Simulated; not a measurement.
# KO2Dy, a composed functional: a self-consistent calculation at fixed positions

Program: an electronic-structure code (development build), plane waves with its own PAW datasets. The cell is a known structure type with other elements put in, then strained and with its atoms displaced. It was generated, and needn't be a real material.

## Input

Lengths are in Å, energies in eV and positions fractional. Keys for the starting density, mixing and convergence are left out.

```yaml
crystal:
  lattice:
    - [3.392695, 0.041558, 0.074703]
    - [-1.660357, 2.920917, 0.01133]
    - [0.110893, -1.859628, 6.140008]
  atoms:
    - { symbol: K, position: [0.001982, 0.986802, 0.995256] }
    - { symbol: O, position: [0.241025, 0.478359, 0.713896] }
    - { symbol: O, position: [0.755585, 0.520742, 0.282034] }
    - { symbol: Dy, position: [0.503411, 0.017359, 0.507419] }
kpoints:
  mp_grid: { grid: [6, 6, 3], shift: [0.0, 0.5, 0.5] }
magnetization:
  spin_polarized: false
scf:
  occupations: { method: fermi_dirac, width: 0.0187 }
  lower_state_search: standard
hamiltonian:
  pseudopotentials: { kind: paw }
  xc: { exchange: r2scan, correlation: pbe }
basis:
  ecutwfc: 500
```

## Result

- Free energy: -13297.3754 eV per cell, -3324.3438 eV per atom (its zero depends on the PAW datasets)
- Energy extrapolated to zero smearing: -13297.3606 eV per cell
- Valence electrons: 41
- k-points at the start of the run: 54
- Spin: not polarised

Electrons near each atom are the smooth valence density's integral over a sphere (radii in Å: K 1.40, O 0.95, Dy 1.40). The spheres may overlap, only waves up to 11 Å⁻¹ are summed, and the values aren't ionic charges.

| Atom | Electrons |
|---|---|
| K 1 | 7.97 |
| O 2 | 5.72 |
| O 3 | 5.68 |
| Dy 4 | 17.86 |

Long-wave Fourier components of the smooth valence density, as its integral over the cell times exp(-iG·r), in electrons:

| h k l | d, Å | Re | Im |
|---|---|---|---|
| 0 0 1 | 6.166 | -12.2 | 0.97 |
| 0 0 2 | 3.083 | 9.41 | -1.11 |
| 1 0 0 | 2.954 | -6.99 | 0.20 |
| 0 1 -1 | 2.889 | -6.55 | 1.02 |
| 1 -1 0 | 2.863 | -6.45 | -1.51 |
| 0 1 0 | 2.828 | 8.00 | -0.94 |
| 1 -1 1 | 2.790 | 7.97 | 0.00 |
| 1 0 -1 | 2.781 | 8.01 | 0.12 |
| 1 0 1 | 2.561 | 23.3 | -0.50 |
| 0 1 -2 | 2.446 | 22.2 | -0.24 |
| 1 -1 -1 | 2.438 | 22.0 | 0.88 |
| 0 1 1 | 2.339 | -3.79 | 2.05 |
| 1 -1 2 | 2.310 | -3.91 | 0.00 |
| 1 0 -2 | 2.256 | -3.55 | -1.00 |

This state isn't known to be the ground state.
